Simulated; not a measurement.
# Lu2N2Au2, a composed functional: a self-consistent calculation at fixed positions

Program: an electronic-structure code (development build), plane waves with its own PAW datasets. The cell is a known structure type with other elements put in, then strained and with its atoms displaced. It was generated, and needn't be a real material.

## Input

Lengths are in Å, energies in eV and positions fractional. Keys for the starting density, mixing and convergence are left out.

```yaml
crystal:
  lattice:
    - [2.093185, 3.546806, 0.039479]
    - [-2.0517, 3.522855, 0.039375]
    - [0.000175, 0.076297, 6.926268]
  atoms:
    - { symbol: Lu, position: [0.985731, 0.026207, 0.020133] }
    - { symbol: Lu, position: [0.000354, 0.028537, 0.518787] }
    - { symbol: "N", position: [0.311843, 0.389341, 0.296967] }
    - { symbol: "N", position: [0.354829, 0.329612, 0.726429] }
    - { symbol: Au, position: [0.643476, 0.665727, 0.240573] }
    - { symbol: Au, position: [0.679129, 0.649469, 0.779709] }
kpoints:
  mp_grid: { grid: [5, 5, 3], shift: [0.5, 0.5, 0.5] }
magnetization:
  spin_polarized: false
scf:
  occupations: { method: fermi_dirac }
  lower_state_search: "off"
hamiltonian:
  pseudopotentials: { kind: paw }
  xc: { exchange: { pbe: 0.41, slater: 0.59 }, correlation: pbe }
basis:
  ecutwfc: 420
```

## Result

- Free energy: -55686.1205 eV per cell, -9281.0201 eV per atom (its zero depends on the PAW datasets)
- Energy extrapolated to zero smearing: -55686.0737 eV per cell
- Valence electrons: 98
- k-points at the start of the run: 38
- Spin: not polarised

Electrons near each atom are the smooth valence density's integral over a sphere (radii in Å: Lu 1.40, N 1.02, Au 1.40). The spheres may overlap, only waves up to 11 Å⁻¹ are summed, and the values aren't ionic charges.

| Atom | Electrons |
|---|---|
| Lu 1 | 22.89 |
| Lu 2 | 22.75 |
| N 3 | 4.48 |
| N 4 | 4.46 |
| Au 5 | 18.00 |
| Au 6 | 17.96 |

Long-wave Fourier components of the smooth valence density, as its integral over the cell times exp(-iG·r), in electrons:

| h k l | d, Å | Re | Im |
|---|---|---|---|
| 0 0 1 | 6.925 | 2.18 | -0.30 |
| 1 0 0 | 3.594 | 19.7 | 17.7 |
| 0 1 0 | 3.557 | 17.6 | 10.1 |
| 1 1 0 | 3.534 | 23.1 | -21.7 |
| 0 0 2 | 3.462 | 4.30 | -4.80 |
| 1 0 1 | 3.204 | -2.26 | 7.11 |
| 0 1 1 | 3.179 | 1.12 | 3.68 |
| 1 1 1 | 3.176 | -1.14 | -4.12 |
| 1 0 -1 | 3.175 | 0.65 | 4.23 |
| 0 1 -1 | 3.150 | -2.37 | 4.05 |
| 1 1 -1 | 3.120 | -0.02 | -0.52 |
| 1 0 2 | 2.507 | 40.6 | -18.5 |
| 1 1 2 | 2.501 | 39.1 | -0.20 |
| 0 1 2 | 2.495 | 39.3 | -26.3 |

This state isn't known to be the ground state.
